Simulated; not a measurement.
# Ce2Pt2Si4, PBE: a self-consistent calculation at fixed positions

Program: an electronic-structure code (development build), plane waves with its own PAW datasets. The cell is strained, with displaced atoms. It was generated, and needn't be a real material.

## Input

Lengths are in Å, energies in eV and positions fractional. Keys for the starting density, mixing and convergence are left out.

```yaml
crystal:
  lattice:
    - [4.147982, 0.060027, -0.05484]
    - [1.956975, -8.434077, 0.007927]
    - [0.0542, 0.017921, -4.277032]
  atoms:
    - { symbol: Ce, position: [0.156639, 0.771708, 0.793431] }
    - { symbol: Ce, position: [0.873099, 0.217751, 0.249341] }
    - { symbol: Pt, position: [0.283842, 0.39919, 0.760028] }
    - { symbol: Pt, position: [0.65145, 0.628861, 0.216921] }
    - { symbol: Si, position: [0.789108, 0.505852, 0.759819] }
    - { symbol: Si, position: [0.310487, 0.47997, 0.217165] }
    - { symbol: Si, position: [0.426709, 0.112467, 0.759871] }
    - { symbol: Si, position: [0.542178, 0.917489, 0.258351] }
kpoints:
  mp_grid: { grid: [5, 2, 4], shift: [0.0, 0.0, 0.0] }
magnetization:
  spin_polarized: false
scf:
  occupations: { method: fermi_dirac }
  lower_state_search: "off"
hamiltonian:
  pseudopotentials: { kind: paw }
  xc: pbe
basis:
  ecutwfc: 420
```

## Result

- Free energy: -40744.5256 eV per cell, -5093.0657 eV per atom (its zero depends on the PAW datasets)
- Energy extrapolated to zero smearing: -40744.3416 eV per cell
- Valence electrons: 76
- k-points at the start of the run: 22
- Spin: not polarised

Electrons near each atom are the smooth valence density's integral over a sphere (radii in Å: Ce 1.40, Pt 1.40, Si 1.40). The spheres may overlap, only waves up to 11 Å⁻¹ are summed, and the values aren't ionic charges.

| Atom | Electrons |
|---|---|
| Ce 1 | 9.38 |
| Ce 2 | 9.37 |
| Pt 3 | 17.83 |
| Pt 4 | 17.60 |
| Si 5 | 4.58 |
| Si 6 | 4.74 |
| Si 7 | 3.32 |
| Si 8 | 3.30 |

Long-wave Fourier components of the smooth valence density, as its integral over the cell times exp(-iG·r), in electrons:

| h k l | d, Å | Re | Im |
|---|---|---|---|
| 0 1 0 | 8.461 | -22.8 | 1.51 |
| 0 0 1 | 4.276 | 6.39 | 0.02 |
| 0 2 0 | 4.231 | -4.39 | -1.48 |
| 1 0 0 | 4.053 | -6.06 | -3.30 |
| 1 1 0 | 4.001 | 0.01 | -1.65 |
| 0 1 -1 | 3.828 | -9.18 | 5.43 |
| 0 1 1 | 3.804 | 3.59 | 0.59 |
| 1 -1 0 | 3.386 | 12.5 | 6.78 |
| 1 2 0 | 3.297 | 15.1 | 0.77 |
| 0 2 -1 | 3.019 | 20.7 | -4.76 |
| 0 2 1 | 2.996 | -22.2 | 2.05 |
| 1 0 1 | 2.982 | 23.8 | 3.88 |
| 1 1 1 | 2.955 | -22.3 | -3.80 |
| 1 0 -1 | 2.903 | -24.7 | -3.87 |

This state isn't known to be the ground state.
